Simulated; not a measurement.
# Ba2H2Cl2, PBE: a self-consistent calculation at fixed positions

Program: an electronic-structure code (development build), plane waves with its own PAW datasets. The cell is strained, with displaced atoms. It was generated, and needn't be a real material.

## Input

Lengths are in Å, energies in eV and positions fractional. Keys for the starting density, mixing and convergence are left out.

```yaml
crystal:
  lattice:
    - [4.41967, -0.042915, -0.010591]
    - [-0.042915, 4.436369, 0.010358]
    - [-0.017304, 0.016923, 7.320807]
  atoms:
    - { symbol: Ba, position: [0.98677, 0.509147, 0.20349] }
    - { symbol: Ba, position: [0.50287, 0.015414, 0.776984] }
    - { symbol: H, position: [0.011946, 0.004428, 0.998747] }
    - { symbol: H, position: [0.486923, 0.491737, 0.993777] }
    - { symbol: Cl, position: [0.963328, 0.483083, 0.656269] }
    - { symbol: Cl, position: [0.486917, 0.986787, 0.348118] }
kpoints:
  mp_grid: { grid: [4, 4, 3], shift: [0.0, 0.0, 0.5] }
magnetization:
  spin_polarized: false
scf:
  occupations: { method: fermi_dirac }
  lower_state_search: "off"
hamiltonian:
  pseudopotentials: { kind: paw }
  xc: pbe
basis:
  ecutwfc: 420
```

## Result

- Free energy: -14099.3421 eV per cell, -2349.8903 eV per atom (its zero depends on the PAW datasets)
- Energy extrapolated to zero smearing: -14099.3421 eV per cell
- Valence electrons: 36
- k-points at the start of the run: 26
- Spin: not polarised

Electrons near each atom are the smooth valence density's integral over a sphere (radii in Å: Ba 1.40, H 0.66, Cl 1.28). The spheres may overlap, only waves up to 11 Å⁻¹ are summed, and the values aren't ionic charges.

| Atom | Electrons |
|---|---|
| Ba 1 | 7.33 |
| Ba 2 | 7.34 |
| H 3 | 0.64 |
| H 4 | 0.64 |
| Cl 5 | 6.23 |
| Cl 6 | 6.23 |

Long-wave Fourier components of the smooth valence density, as its integral over the cell times exp(-iG·r), in electrons:

| h k l | d, Å | Re | Im |
|---|---|---|---|
| 0 0 1 | 7.321 | -1.37 | 0.38 |
| 0 1 0 | 4.436 | 0.01 | -0.43 |
| 1 0 0 | 4.419 | -0.15 | 1.20 |
| 0 1 1 | 3.801 | 0.78 | 1.80 |
| 1 0 -1 | 3.791 | 1.64 | 1.56 |
| 0 1 -1 | 3.786 | -2.16 | -1.82 |
| 1 0 1 | 3.775 | -0.15 | -2.35 |
| 0 0 2 | 3.660 | -9.57 | -0.84 |
| 1 -1 0 | 3.161 | -13.4 | -1.30 |
| 1 1 0 | 3.101 | -12.8 | -1.52 |
| 1 -1 -1 | 2.909 | 3.87 | 0.16 |
| 1 -1 1 | 2.895 | 4.17 | -0.07 |
| 1 1 -1 | 2.855 | 3.76 | 0.96 |
| 1 1 1 | 2.855 | 3.84 | 1.02 |

This state isn't known to be the ground state.
